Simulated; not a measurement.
# O8Mo2Ni2, PBE +U: a self-consistent calculation at fixed positions

Program: an electronic-structure code (development build), plane waves with its own PAW datasets. The cell is a known structure type with other elements put in, at an estimated volume. It was generated, and needn't be a real material.

## Input

Lengths are in Å, energies in eV and positions fractional. Keys for the starting density, mixing and convergence are left out.

```yaml
crystal:
  lattice:
    - [4.61567694, 0.0, 0.0]
    - [-0.21147942, 4.74290435, 0.0]
    - [-0.89544134, 0.06319469, 5.64305208]
  atoms:
    - { symbol: O, position: [0.7872, 0.5738, 0.3783], spin: 0.0 }
    - { symbol: O, position: [0.2128, 0.4262, 0.6217], spin: 0.0 }
    - { symbol: Mo, position: [0.03598, 0.25649, 0.32487], spin: 2.0 }
    - { symbol: Mo, position: [0.96402, 0.74351, 0.67513], spin: -2.0 }
    - { symbol: O, position: [0.2202, 0.953, 0.4055], spin: 0.0 }
    - { symbol: O, position: [0.7798, 0.047, 0.5945], spin: 0.0 }
    - { symbol: Ni, position: [0.48962, 0.24404, 0.84441], spin: 2.0 }
    - { symbol: Ni, position: [0.51038, 0.75596, 0.15559], spin: -2.0 }
    - { symbol: O, position: [0.2496, 0.4282, 0.1465], spin: 0.0 }
    - { symbol: O, position: [0.7504, 0.5718, 0.8535], spin: 0.0 }
    - { symbol: O, position: [0.7348, 0.1009, 0.1212], spin: 0.0 }
    - { symbol: O, position: [0.2652, 0.8991, 0.8788], spin: 0.0 }
kpoints:
  mp_grid: { grid: [4, 4, 3], shift: [0.5, 0.0, 0.0] }
magnetization:
  spin_polarized: true
scf:
  occupations: { method: methfessel_paxton, width: 0.0306 }
hamiltonian:
  pseudopotentials: { kind: paw }
  xc: pbe
  hubbard:
    projectors: all-electron-ortho-atomic
    sites: [{ species: Ni, l: d, u_eff: 3.22 }]
basis:
  ecutwfc: 420
```

## Result

- Free energy: -26126.6005 eV per cell, -2177.2167 eV per atom (its zero depends on the PAW datasets)
- Energy extrapolated to zero smearing: -26126.6005 eV per cell
- Valence electrons: 112
- k-points at the start of the run: 24
- Spin: collinear
- Total spin moment of the cell: about 0.0 μB

Electrons near each atom are the smooth valence density's integral over a sphere (radii in Å: O 0.95, Mo 1.40, Ni 1.38). The spheres may overlap, only waves up to 11 Å⁻¹ are summed, and the values aren't ionic charges. The spin moments are the program's own, from other spheres that don't overlap.

| Atom | Electrons | Spin moment, μB |
|---|---|---|
| O 1 | 5.84 | -0.02 |
| O 2 | 5.84 | 0.02 |
| Mo 3 | 14.62 | -0.01 |
| Mo 4 | 14.62 | 0.01 |
| O 5 | 5.82 | -0.02 |
| O 6 | 5.82 | 0.02 |
| Ni 7 | 18.00 | 1.56 |
| Ni 8 | 18.00 | -1.56 |
| O 9 | 5.86 | -0.01 |
| O 10 | 5.86 | 0.01 |
| O 11 | 5.84 | -0.01 |
| O 12 | 5.84 | 0.01 |

Long-wave Fourier components of the smooth valence density, as the integral over the cell of the density times exp(-iG·r), in electrons:

| h k l | d, Å | Re | Im |
|---|---|---|---|
| 0 0 1 | 5.643 | 5.42 | 0.00 |
| 1 0 0 | 4.555 | -7.54 | 0.00 |
| 1 0 -1 | 3.850 | -26.6 | 0.00 |
| 0 1 1 | 3.651 | 5.39 | 0.00 |
| 0 1 -1 | 3.611 | -5.50 | 0.00 |
| 1 -1 0 | 3.357 | 2.82 | 0.00 |
| 1 0 1 | 3.301 | -28.0 | 0.00 |
| 1 1 0 | 3.218 | -8.05 | 0.00 |
| 1 -1 -1 | 3.055 | -39.4 | 0.00 |
| 1 1 -1 | 2.928 | 33.9 | 0.00 |
| 0 0 2 | 2.821 | -16.5 | 0.00 |
| 1 -1 1 | 2.741 | 29.9 | 0.00 |
| 1 1 1 | 2.679 | -28.3 | 0.00 |
| 1 0 -2 | 2.586 | -1.03 | 0.00 |

This state isn't known to be the ground state.
